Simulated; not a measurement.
# O6Li2I2, a composed functional: a self-consistent calculation at fixed positions

Program: an electronic-structure code (development build), plane waves with its own PAW datasets. The cell is strained, with displaced atoms. It was generated, and needn't be a real material.

## Input

Lengths are in Å, energies in eV and positions fractional. Keys for the starting density, mixing and convergence are left out.

```yaml
crystal:
  lattice:
    - [5.670711, -0.012709, 0.013366]
    - [-2.846362, 4.576096, 0.001558]
    - [0.012615, 0.008981, 5.042182]
  atoms:
    - { symbol: O, position: [0.334045, 0.101455, 0.922686] }
    - { symbol: O, position: [0.241296, 0.351611, 0.411641] }
    - { symbol: O, position: [0.925783, 0.251129, 0.889023] }
    - { symbol: O, position: [0.634445, 0.888393, 0.455383] }
    - { symbol: O, position: [0.788358, 0.677115, 0.896226] }
    - { symbol: O, position: [0.123722, 0.766517, 0.411282] }
    - { symbol: Li, position: [0.015336, 0.995571, 0.681281] }
    - { symbol: Li, position: [0.976555, 0.982997, 0.193124] }
    - { symbol: I, position: [0.326809, 0.647056, 0.242562] }
    - { symbol: I, position: [0.706373, 0.357203, 0.746217] }
kpoints:
  mp_grid: { grid: [2, 2, 2], shift: [0, 0, 0] }
magnetization:
  spin_polarized: false
scf:
  occupations: { method: fermi_dirac }
hamiltonian:
  pseudopotentials: { kind: paw }
  xc:
    exchange: pbe
    correlation: pbe
    exx: { coeff: 0.499, omega: 0.231 }
basis:
  ecutwfc: 420
```

## Result

The hybrid ran on the mesh above. Its free energy and density were then corrected to a 4×4×4 mesh, by adding the change that a PBE run showed between the two meshes.

- Free energy: -18847.1137 eV per cell, -1884.7114 eV per atom (its zero depends on the PAW datasets)
- Valence electrons: 76
- k-points at the start of the run: 8
- Spin: not polarised

Electrons near each atom are the smooth valence density's integral over a sphere (radii in Å: O 0.95, Li 1.40, I 1.40). The spheres may overlap, only waves up to 11 Å⁻¹ are summed, and the values aren't ionic charges.

| Atom | Electrons |
|---|---|
| O 1 | 5.65 |
| O 2 | 6.03 |
| O 3 | 5.84 |
| O 4 | 5.76 |
| O 5 | 5.95 |
| O 6 | 5.84 |
| Li 7 | 3.73 |
| Li 8 | 3.19 |
| I 9 | 16.48 |
| I 10 | 16.05 |

Long-wave Fourier components of the smooth valence density, as the integral over the cell of the density times exp(-iG·r), in electrons:

| h k l | d, Å | Re | Im |
|---|---|---|---|
| 0 0 1 | 5.042 | -1.11 | 2.09 |
| 1 -1 0 | 4.829 | -5.67 | 1.58 |
| 1 0 0 | 4.808 | -1.11 | -1.13 |
| 0 1 0 | 4.570 | -7.66 | 1.29 |
| 1 -1 1 | 3.491 | 22.5 | -7.75 |
| 1 0 1 | 3.490 | -23.7 | 7.96 |
| 1 -1 -1 | 3.483 | -20.3 | -5.73 |
| 1 0 -1 | 3.469 | 27.1 | 1.29 |
| 0 1 1 | 3.392 | 20.1 | -5.41 |
| 0 1 -1 | 3.380 | -20.3 | -6.26 |
| 2 -1 0 | 2.835 | 13.2 | -3.45 |
| 1 -2 0 | 2.689 | 11.5 | -1.93 |
| 1 1 0 | 2.679 | 9.96 | -2.41 |
| 0 0 2 | 2.521 | -8.34 | 16.6 |

This state isn't known to be the ground state.
